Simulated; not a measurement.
# Cu2GeZnSe4S, PBE +U: a self-consistent calculation at fixed positions

Program: an electronic-structure code (development build), plane waves with its own PAW datasets. The cell is a crystal's, with a point defect. It was generated, and needn't be a real material.

## Input

Lengths are in Å, energies in eV and positions fractional. Keys for the starting density, mixing and convergence are left out.

```yaml
crystal:
  lattice:
    - [-0.047325, 5.956972, 0.06299]
    - [5.867808, -0.047325, -0.054131]
    - [2.963527, 2.892816, -5.854657]
  atoms:
    - { symbol: Cu, position: [0.241458, 0.75939, 0.505958] }
    - { symbol: Cu, position: [0.728504, 0.253815, 0.470866] }
    - { symbol: Ge, position: [0.507242, 0.520114, 0.001789] }
    - { symbol: Zn, position: [0.023608, 0.040925, 0.981424] }
    - { symbol: Se, position: [0.368936, 0.34675, 0.747608] }
    - { symbol: Se, position: [0.567394, 0.116505, 0.255367] }
    - { symbol: Se, position: [0.878768, 0.8354, 0.769362] }
    - { symbol: Se, position: [0.114199, 0.601397, 0.26442] }
    - { symbol: S, position: [0.05058, 0.560527, 0.94212] }
kpoints:
  mp_grid: { grid: [4, 4, 3], shift: [0.0, 0.5, 0.5] }
magnetization:
  spin_polarized: true
scf:
  occupations: { method: gaussian, width: 0.0515 }
hamiltonian:
  pseudopotentials: { kind: paw }
  xc: pbe
  hubbard:
    projectors: all-electron-ortho-atomic
    sites: [{ species: Cu, l: d, u_eff: 4.64 }]
    double_counting: amf
basis:
  ecutwfc: 420
```

## Result

- Free energy: -43640.8902 eV per cell, -4848.9878 eV per atom (its zero depends on the PAW datasets)
- Energy extrapolated to zero smearing: -43640.8871 eV per cell
- Valence electrons: 134
- k-points at the start of the run: 24
- Spin: collinear, with every site's spin moment under 0.01 μB

Electrons near each atom are the smooth valence density's integral over a sphere (radii in Å: Cu 1.40, Ge 1.40, Zn 1.40, Se 1.40, S 1.32). The spheres may overlap, only waves up to 11 Å⁻¹ are summed, and the values aren't ionic charges.

| Atom | Electrons |
|---|---|
| Cu 1 | 18.55 |
| Cu 2 | 18.35 |
| Ge 3 | 12.92 |
| Zn 4 | 11.23 |
| Se 5 | 15.12 |
| Se 6 | 15.08 |
| Se 7 | 15.30 |
| Se 8 | 15.02 |
| S 9 | 5.50 |

Long-wave Fourier components of the smooth valence density, as its integral over the cell times exp(-iG·r), in electrons:

| h k l | d, Å | Re | Im |
|---|---|---|---|
| 0 0 1 | 5.857 | -7.63 | 0.16 |
| 1 0 0 | 5.354 | -0.45 | -6.69 |
| 0 1 1 | 5.284 | -10.3 | 1.19 |
| 1 0 1 | 5.264 | 6.22 | 6.09 |
| 0 1 0 | 5.208 | -7.11 | -0.06 |
| 1 -1 0 | 4.213 | -15.6 | -10.9 |
| 1 1 1 | 4.147 | -15.8 | -5.41 |
| 1 -1 -1 | 3.466 | 47.4 | -42.5 |
| 1 1 0 | 3.387 | 34.1 | 43.1 |
| 1 1 2 | 3.382 | 51.5 | -43.3 |
| 1 -1 1 | 3.376 | 50.3 | 52.8 |
| 1 0 -1 | 3.297 | 1.48 | -4.55 |
| 0 1 2 | 3.278 | 1.15 | 2.32 |
| 1 0 2 | 3.235 | -5.53 | 7.25 |

This state isn't known to be the ground state.
